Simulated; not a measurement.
# YbGe2Al2, HSE06: a self-consistent calculation at fixed positions

Program: an electronic-structure code (development build), plane waves with its own PAW datasets. The cell is strained, with displaced atoms. It was generated, and needn't be a real material.

## Input

Lengths are in Å, energies in eV and positions fractional. Keys for the starting density, mixing and convergence are left out.

```yaml
crystal:
  lattice:
    - [2.149561, 3.743249, 0.019526]
    - [-2.077855, 3.701849, 0.059367]
    - [-0.067261, 0.076898, 7.287154]
  atoms:
    - { symbol: Yb, position: [0.011189, 0.035019, 0.999484] }
    - { symbol: Ge, position: [0.345941, 0.332557, 0.723122] }
    - { symbol: Ge, position: [0.667301, 0.663822, 0.262896] }
    - { symbol: Al, position: [0.330764, 0.337519, 0.350261] }
    - { symbol: Al, position: [0.645276, 0.672087, 0.644389] }
kpoints:
  mp_grid: { grid: [3, 3, 2], shift: [0, 0, 0] }
magnetization:
  spin_polarized: false
scf:
  occupations: { method: fermi_dirac }
hamiltonian:
  pseudopotentials: { kind: paw }
  xc: hse06
basis:
  ecutwfc: 420
```

## Result

The hybrid ran on the mesh above. Its free energy and density were then corrected to a 5×5×3 mesh, by adding the change that a PBE run showed between the two meshes.

- Free energy: -23463.1439 eV per cell, -4692.6288 eV per atom (its zero depends on the PAW datasets)
- Valence electrons: 58
- k-points at the start of the run: 10
- Spin: not polarised

Electrons near each atom are the smooth valence density's integral over a sphere (radii in Å: Yb 1.40, Ge 1.40, Al 1.40). The spheres may overlap, only waves up to 11 Å⁻¹ are summed, and the values aren't ionic charges.

| Atom | Electrons |
|---|---|
| Yb 1 | 22.08 |
| Ge 2 | 13.15 |
| Ge 3 | 13.14 |
| Al 4 | 2.04 |
| Al 5 | 2.03 |

Long-wave Fourier components of the smooth valence density, as its integral over the cell times exp(-iG·r), in electrons:

| h k l | d, Å | Re | Im |
|---|---|---|---|
| 0 0 1 | 7.285 | 16.2 | -0.12 |
| 1 1 0 | 3.721 | 6.68 | -5.02 |
| 1 0 0 | 3.707 | 5.71 | -0.88 |
| 0 1 0 | 3.644 | 5.99 | -4.10 |
| 0 0 2 | 3.643 | -3.07 | -1.74 |
| 1 1 1 | 3.343 | 1.16 | -5.15 |
| 1 0 -1 | 3.312 | 2.90 | 0.15 |
| 1 0 1 | 3.296 | 35.5 | -1.16 |
| 0 1 1 | 3.295 | 35.3 | -2.69 |
| 1 1 -1 | 3.286 | 35.2 | -6.48 |
| 0 1 -1 | 3.225 | 1.94 | -3.35 |
| 1 1 2 | 2.631 | 26.3 | -3.61 |
| 0 1 2 | 2.612 | 20.1 | -2.70 |
| 1 0 -2 | 2.606 | 27.7 | -2.85 |

This state isn't known to be the ground state.
